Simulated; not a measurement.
# Sr2Zn2S2, HSE06: a self-consistent calculation at fixed positions

Program: an electronic-structure code (development build), plane waves with its own PAW datasets. The cell is a known structure type with other elements put in, at an estimated volume. It was generated, and needn't be a real material.

## Input

Lengths are in Å, energies in eV and positions fractional. Keys for the starting density, mixing and convergence are left out.

```yaml
crystal:
  lattice:
    - [4.405619, 0.0, 0.0]
    - [-2.202809, 3.815378, 0.0]
    - [0.0, 0.0, 8.065132]
  atoms:
    - { symbol: Sr, position: [0.0, 0.0, 0.0] }
    - { symbol: Sr, position: [0.0, 0.0, 0.5] }
    - { symbol: Zn, position: [0.3333, 0.6667, 0.75] }
    - { symbol: Zn, position: [0.6666, 0.3333, 0.25] }
    - { symbol: S, position: [0.3333, 0.6667, 0.25] }
    - { symbol: S, position: [0.6666, 0.3333, 0.75] }
kpoints:
  mp_grid: { grid: [3, 3, 1], shift: [0, 0, 0] }
magnetization:
  spin_polarized: false
scf:
  occupations: { method: fermi_dirac }
hamiltonian:
  pseudopotentials: { kind: paw }
  xc: hse06
total_charge: -1
basis:
  ecutwfc: 420
```

## Result

The hybrid ran on the mesh above. Its free energy and density were then corrected to a 5×5×3 mesh, by adding the change that a PBE run showed between the two meshes.

- Free energy: -15530.7254 eV per cell, -2588.4542 eV per atom (its zero depends on the PAW datasets)
- Valence electrons: 57
- k-points at the start of the run: 4
- Spin: not polarised

Electrons near each atom are the smooth valence density's integral over a sphere (radii in Å: Sr 1.40, Zn 1.40, S 1.32). The spheres may overlap, only waves up to 11 Å⁻¹ are summed, and the values aren't ionic charges.

| Atom | Electrons |
|---|---|
| Sr 1 | 8.14 |
| Sr 2 | 8.14 |
| Zn 3 | 11.38 |
| Zn 4 | 11.38 |
| S 5 | 5.39 |
| S 6 | 5.39 |

Long-wave Fourier components of the smooth valence density, as its integral over the cell times exp(-iG·r), in electrons:

| h k l | d, Å | Re | Im |
|---|---|---|---|
| 0 0 2 | 4.033 | -14.6 | 0.00 |
| 0 1 0 | 3.815 | -1.52 | 0.00 |
| 1 0 0 | 3.815 | -1.53 | 0.00 |
| 1 -1 0 | 3.815 | -1.53 | 0.00 |
| 0 1 1 | 3.449 | -10.1 | 0.00 |
| 0 1 -1 | 3.449 | 10.1 | 0.00 |
| 1 0 1 | 3.449 | 10.1 | 0.00 |
| 1 0 -1 | 3.449 | -10.1 | 0.00 |
| 1 -1 1 | 3.449 | -10.1 | 0.00 |
| 1 -1 -1 | 3.449 | 10.1 | 0.00 |
| 0 1 2 | 2.772 | 18.7 | 0.00 |
| 0 1 -2 | 2.772 | 18.7 | 0.00 |
| 1 0 2 | 2.772 | 18.7 | 0.00 |
| 1 0 -2 | 2.772 | 18.7 | 0.00 |

This state isn't known to be the ground state.
